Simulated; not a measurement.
# Ta2Ir2N2, PBEsol: a self-consistent calculation at fixed positions

Program: an electronic-structure code (development build), plane waves with its own PAW datasets. The cell is a known structure type with other elements put in, at an estimated volume. It was generated, and needn't be a real material.

## Input

Lengths are in Å, energies in eV and positions fractional. Keys for the starting density, mixing and convergence are left out.

```yaml
crystal:
  lattice:
    - [3.031269, 0.0, 0.0]
    - [0.0, 3.031269, 0.0]
    - [0.0, 0.0, 7.6741]
  atoms:
    - { symbol: Ta, position: [0.0, 0.5, 0.9] }
    - { symbol: Ta, position: [0.5, 0.0, 0.1] }
    - { symbol: Ir, position: [0.0, 0.5, 0.335], spin: 1, spin_axis: [0.674, -0.23547, -0.7002] }
    - { symbol: Ir, position: [0.5, 0.0, 0.665], spin: 1, spin_axis: [0.64438, -0.70081, 0.30601] }
    - { symbol: "N", position: [0.0, 0.5, 0.617] }
    - { symbol: "N", position: [0.5, 0.0, 0.383] }
kpoints:
  mp_grid: { grid: [6, 6, 3], shift: [0.0, 0.0, 0.5] }
magnetization:
  noncollinear: true
  spin_orbit: false
scf:
  occupations: { method: fermi_dirac }
hamiltonian:
  pseudopotentials: { kind: paw }
  xc: pbesol
basis:
  ecutwfc: 420
```

## Result

- Free energy: -43964.8308 eV per cell, -7327.4718 eV per atom (its zero depends on the PAW datasets)
- Energy extrapolated to zero smearing: -43964.7520 eV per cell
- Valence electrons: 70
- k-points at the start of the run: 20
- Spin: spinor wavefunctions, with every site's spin moment under 0.01 μB

Electrons near each atom are the smooth valence density's integral over a sphere (radii in Å: Ta 1.40, Ir 1.40, N 1.02). The spheres may overlap, only waves up to 11 Å⁻¹ are summed, and the values aren't ionic charges.

| Atom | Electrons |
|---|---|
| Ta 1 | 11.82 |
| Ta 2 | 11.82 |
| Ir 3 | 16.31 |
| Ir 4 | 16.31 |
| N 5 | 4.97 |
| N 6 | 4.97 |

Long-wave Fourier components of the smooth valence density, as its integral over the cell times exp(-iG·r), in electrons:

| h k l | d, Å | Re | Im |
|---|---|---|---|
| 0 0 1 | 7.674 | -3.96 | 0.00 |
| 0 0 2 | 3.837 | -5.63 | 0.00 |
| 0 1 1 | 2.819 | 0.00 | 4.70 |
| 0 1 -1 | 2.819 | 0.00 | -4.70 |
| 1 0 1 | 2.819 | 0.00 | -4.70 |
| 1 0 -1 | 2.819 | 0.00 | 4.70 |
| 0 0 3 | 2.558 | 16.7 | 0.00 |
| 0 1 2 | 2.379 | 0.00 | -17.0 |
| 0 1 -2 | 2.379 | 0.00 | 17.0 |
| 1 0 2 | 2.379 | 0.00 | 17.0 |
| 1 0 -2 | 2.379 | 0.00 | -17.0 |
| 1 1 0 | 2.143 | -25.3 | 0.00 |
| 1 -1 0 | 2.143 | -25.3 | 0.00 |
| 1 1 1 | 2.064 | 3.40 | 0.00 |

This state isn't known to be the ground state.
